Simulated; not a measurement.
# Ir4Lu4Si4, PBE: a self-consistent calculation at fixed positions

Program: an electronic-structure code (development build), plane waves with its own PAW datasets. The cell is strained, with displaced atoms. It was generated, and needn't be a real material.

## Input

Lengths are in Å, energies in eV and positions fractional. Keys for the starting density, mixing and convergence are left out.

```yaml
crystal:
  lattice:
    - [6.817418, -0.016464, 0.103873]
    - [-0.010238, 4.130133, 0.060776]
    - [0.116169, 0.109306, 7.67166]
  atoms:
    - { symbol: Ir, position: [0.335183, 0.213738, 0.471727] }
    - { symbol: Ir, position: [0.151719, 0.787645, 0.948484] }
    - { symbol: Ir, position: [0.826601, 0.284959, 0.052266] }
    - { symbol: Ir, position: [0.660855, 0.790576, 0.553228] }
    - { symbol: Lu, position: [0.958717, 0.231839, 0.68979] }
    - { symbol: Lu, position: [0.477609, 0.768022, 0.19471] }
    - { symbol: Lu, position: [0.483024, 0.202847, 0.835252] }
    - { symbol: Lu, position: [0.010686, 0.680377, 0.306441] }
    - { symbol: Si, position: [0.205701, 0.211369, 0.133381] }
    - { symbol: Si, position: [0.277413, 0.766131, 0.621508] }
    - { symbol: Si, position: [0.687315, 0.232944, 0.343163] }
    - { symbol: Si, position: [0.795407, 0.770758, 0.897436] }
kpoints:
  mp_grid: { grid: [3, 4, 3], shift: [0.5, 0.0, 0.5] }
magnetization:
  spin_polarized: false
scf:
  occupations: { method: fermi_dirac }
  lower_state_search: "off"
hamiltonian:
  pseudopotentials: { kind: paw }
  xc: pbe
basis:
  ecutwfc: 420
```

## Result

- Free energy: -109224.3516 eV per cell, -9102.0293 eV per atom (its zero depends on the PAW datasets)
- Energy extrapolated to zero smearing: -109224.2528 eV per cell
- Valence electrons: 184
- k-points at the start of the run: 19
- Spin: not polarised

Electrons near each atom are the smooth valence density's integral over a sphere (radii in Å: Ir 1.40, Lu 1.40, Si 1.40). The spheres may overlap, only waves up to 11 Å⁻¹ are summed, and the values aren't ionic charges.

| Atom | Electrons |
|---|---|
| Ir 1 | 16.17 |
| Ir 2 | 16.13 |
| Ir 3 | 16.21 |
| Ir 4 | 15.95 |
| Lu 5 | 22.98 |
| Lu 6 | 23.06 |
| Lu 7 | 22.97 |
| Lu 8 | 23.00 |
| Si 9 | 3.74 |
| Si 10 | 3.86 |
| Si 11 | 3.73 |
| Si 12 | 3.86 |

Long-wave Fourier components of the smooth valence density, as its integral over the cell times exp(-iG·r), in electrons:

| h k l | d, Å | Re | Im |
|---|---|---|---|
| 0 0 1 | 7.667 | 3.22 | -0.70 |
| 1 0 0 | 6.815 | -0.46 | -0.61 |
| 1 0 1 | 5.172 | -8.69 | -0.74 |
| 1 0 -1 | 5.018 | 1.83 | -1.93 |
| 0 1 0 | 4.129 | 9.51 | -1.13 |
| 0 0 2 | 3.833 | -13.2 | 0.28 |
| 0 1 1 | 3.680 | 49.9 | 13.1 |
| 0 1 -1 | 3.592 | -48.5 | -15.7 |
| 1 -1 0 | 3.540 | -22.5 | -4.04 |
| 1 1 0 | 3.523 | -9.21 | -4.44 |
| 2 0 0 | 3.408 | 44.4 | 13.5 |
| 1 0 2 | 3.385 | 14.7 | -3.12 |
| 1 0 -2 | 3.298 | -23.6 | 1.82 |
| 1 1 1 | 3.251 | 28.4 | 4.33 |

This state isn't known to be the ground state.
